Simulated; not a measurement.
# V4F8, r2SCAN: a self-consistent calculation at fixed positions

Program: an electronic-structure code (development build), plane waves with its own PAW datasets. The cell is a known structure type with other elements put in, at an estimated volume. It was generated, and needn't be a real material.

## Input

Lengths are in Å, energies in eV and positions fractional. Keys for the starting density, mixing and convergence are left out.

```yaml
crystal:
  lattice:
    - [4.85115887, 0.0, 0.0]
    - [0.0, 3.12106284, 0.0]
    - [-0.31053372, 0.0, 9.9364764]
  atoms:
    - { symbol: V, position: [0.0, 0.0, 0.0] }
    - { symbol: V, position: [0.0, 0.0, 0.5] }
    - { symbol: F, position: [0.761, 0.5, 0.103] }
    - { symbol: F, position: [0.761, 0.5, 0.603] }
    - { symbol: F, position: [0.239, 0.5, 0.397] }
    - { symbol: F, position: [0.239, 0.5, 0.897] }
    - { symbol: F, position: [0.726, 0.0, 0.352] }
    - { symbol: F, position: [0.726, 0.0, 0.852] }
    - { symbol: F, position: [0.274, 0.0, 0.148] }
    - { symbol: F, position: [0.274, 0.0, 0.648] }
    - { symbol: V, position: [0.5, 0.5, 0.25] }
    - { symbol: V, position: [0.5, 0.5, 0.75] }
kpoints:
  mp_grid: { grid: [4, 6, 2], shift: [0.0, 0.5, 0.5] }
magnetization:
  spin_polarized: true
scf:
  occupations: { method: methfessel_paxton, width: 0.0155 }
hamiltonian:
  pseudopotentials: { kind: paw }
  xc: r2scan
basis:
  ecutwfc: 500
```

## Result

- Free energy: -18158.4064 eV per cell, -1513.2005 eV per atom (its zero depends on the PAW datasets)
- Energy extrapolated to zero smearing: -18158.4064 eV per cell
- Valence electrons: 108
- k-points at the start of the run: 12
- Spin: collinear
- Total spin moment of the cell: about 12.0 μB

Electrons near each atom are the smooth valence density's integral over a sphere (radii in Å: V 1.40, F 0.96). The spheres may overlap, only waves up to 11 Å⁻¹ are summed, and the values aren't ionic charges. The spin moments are the program's own, from other spheres that don't overlap.

| Atom | Electrons | Spin moment, μB |
|---|---|---|
| V 1 | 12.22 | 2.17 |
| V 2 | 12.22 | 2.17 |
| F 3 | 6.77 | 0.03 |
| F 4 | 6.77 | 0.03 |
| F 5 | 6.77 | 0.03 |
| F 6 | 6.77 | 0.03 |
| F 7 | 6.79 | 0.04 |
| F 8 | 6.79 | 0.04 |
| F 9 | 6.79 | 0.04 |
| F 10 | 6.79 | 0.04 |
| V 11 | 12.33 | 2.18 |
| V 12 | 12.33 | 2.18 |

Long-wave Fourier components of the smooth valence density, as its integral over the cell times exp(-iG·r), in electrons:

| h k l | d, Å | Re | Im |
|---|---|---|---|
| 0 0 2 | 4.968 | -0.33 | 0.00 |
| 1 0 0 | 4.849 | -2.13 | 0.00 |
| 1 0 -2 | 3.526 | 37.8 | 0.00 |
| 1 0 2 | 3.417 | 37.8 | 0.00 |
| 0 1 0 | 3.121 | -0.04 | 0.00 |
| 0 1 2 | 2.643 | 19.3 | 0.00 |
| 0 1 -2 | 2.643 | 19.3 | 0.00 |
| 1 1 0 | 2.624 | 26.1 | 0.00 |
| 1 -1 0 | 2.624 | 26.1 | 0.00 |
| 0 0 4 | 2.484 | -3.75 | 0.00 |
| 2 0 0 | 2.424 | -8.62 | 0.00 |
| 1 1 -2 | 2.337 | 36.0 | 0.00 |
| 1 -1 -2 | 2.337 | 36.0 | 0.00 |
| 1 1 2 | 2.304 | -34.7 | 0.00 |

This state isn't known to be the ground state.
